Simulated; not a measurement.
# SnS4EuLi2, PBE +U: a self-consistent calculation at fixed positions

Program: an electronic-structure code (development build), plane waves with its own PAW datasets. The cell is a known structure type with other elements put in, at an estimated volume. It was generated, and needn't be a real material.

## Input

Lengths are in Å, energies in eV and positions fractional. Keys for the starting density, mixing and convergence are left out.

```yaml
crystal:
  lattice:
    - [-3.3385078, 3.3385078, 3.95548394]
    - [3.3385078, -3.3385078, 3.95548394]
    - [3.3385078, 3.3385078, -3.95548394]
  atoms:
    - { symbol: Sn, position: [0.5, 0.5, 0.0] }
    - { symbol: S, position: [0.14205, 0.53335, 0.0] }
    - { symbol: S, position: [0.46665, 0.46665, 0.6087] }
    - { symbol: S, position: [0.53335, 0.14205, 0.0] }
    - { symbol: S, position: [0.85795, 0.85795, 0.3913] }
    - { symbol: Eu, position: [0.0, 0.0, 0.0] }
    - { symbol: Li, position: [0.75, 0.25, 0.5] }
    - { symbol: Li, position: [0.25, 0.75, 0.5] }
kpoints:
  mp_grid: { grid: [4, 4, 4], shift: [0.0, 0.0, 0.0] }
magnetization:
  spin_polarized: true
scf:
  occupations: { method: fermi_dirac }
hamiltonian:
  pseudopotentials: { kind: paw }
  xc: pbe
  hubbard:
    projectors: all-electron-ortho-atomic
    sites: [{ species: Eu, l: f, u_eff: 6.1 }]
basis:
  ecutwfc: 420
```

## Result

- Free energy: -18817.0476 eV per cell, -2352.1309 eV per atom (its zero depends on the PAW datasets)
- Energy extrapolated to zero smearing: -18817.0476 eV per cell
- Valence electrons: 61
- k-points at the start of the run: 13
- Spin: collinear
- Total spin moment of the cell: about 7.0 μB

Electrons near each atom are the smooth valence density's integral over a sphere (radii in Å: Sn 1.40, S 1.32, Eu 1.40, Li 1.40). The spheres may overlap, only waves up to 11 Å⁻¹ are summed, and the values aren't ionic charges. The spin moments are the program's own, from other spheres that don't overlap.

| Atom | Electrons | Spin moment, μB |
|---|---|---|
| Sn 1 | 12.86 | 0.00 |
| S 2 | 5.48 | -0.01 |
| S 3 | 5.48 | -0.01 |
| S 4 | 5.48 | -0.01 |
| S 5 | 5.48 | -0.01 |
| Eu 6 | 14.77 | 6.92 |
| Li 7 | 2.72 | 0.00 |
| Li 8 | 2.72 | 0.00 |

Eigenvalues of the Hubbard occupation matrices (spin up; spin down):

- Eu 6 4f: 1.00 1.00 1.00 1.00 1.00 1.00 1.00; 0.00 0.00 0.00 0.00 0.00 0.00 0.00

Long-wave Fourier components of the smooth valence density, as its integral over the cell times exp(-iG·r), in electrons:

| h k l | d, Å | Re | Im |
|---|---|---|---|
| 0 1 0 | 5.103 | -0.92 | 0.00 |
| 0 1 -1 | 5.103 | -0.92 | 0.00 |
| 1 0 0 | 5.103 | -0.92 | 0.00 |
| 1 0 -1 | 5.103 | -0.92 | 0.00 |
| 0 0 1 | 4.721 | 21.2 | 0.00 |
| 1 -1 0 | 4.721 | 21.2 | 0.00 |
| 1 1 -1 | 3.955 | 10.5 | 0.00 |
| 1 -1 1 | 3.338 | 13.5 | 0.00 |
| 1 -1 -1 | 3.338 | 13.5 | 0.00 |
| 0 2 -1 | 3.032 | 21.3 | -8.73 |
| 1 1 0 | 3.032 | 21.3 | 8.73 |
| 1 1 -2 | 3.032 | 21.3 | 8.73 |
| 2 0 -1 | 3.032 | 21.3 | -8.73 |
| 0 1 1 | 2.794 | 2.91 | -4.87 |

This state isn't known to be the ground state.
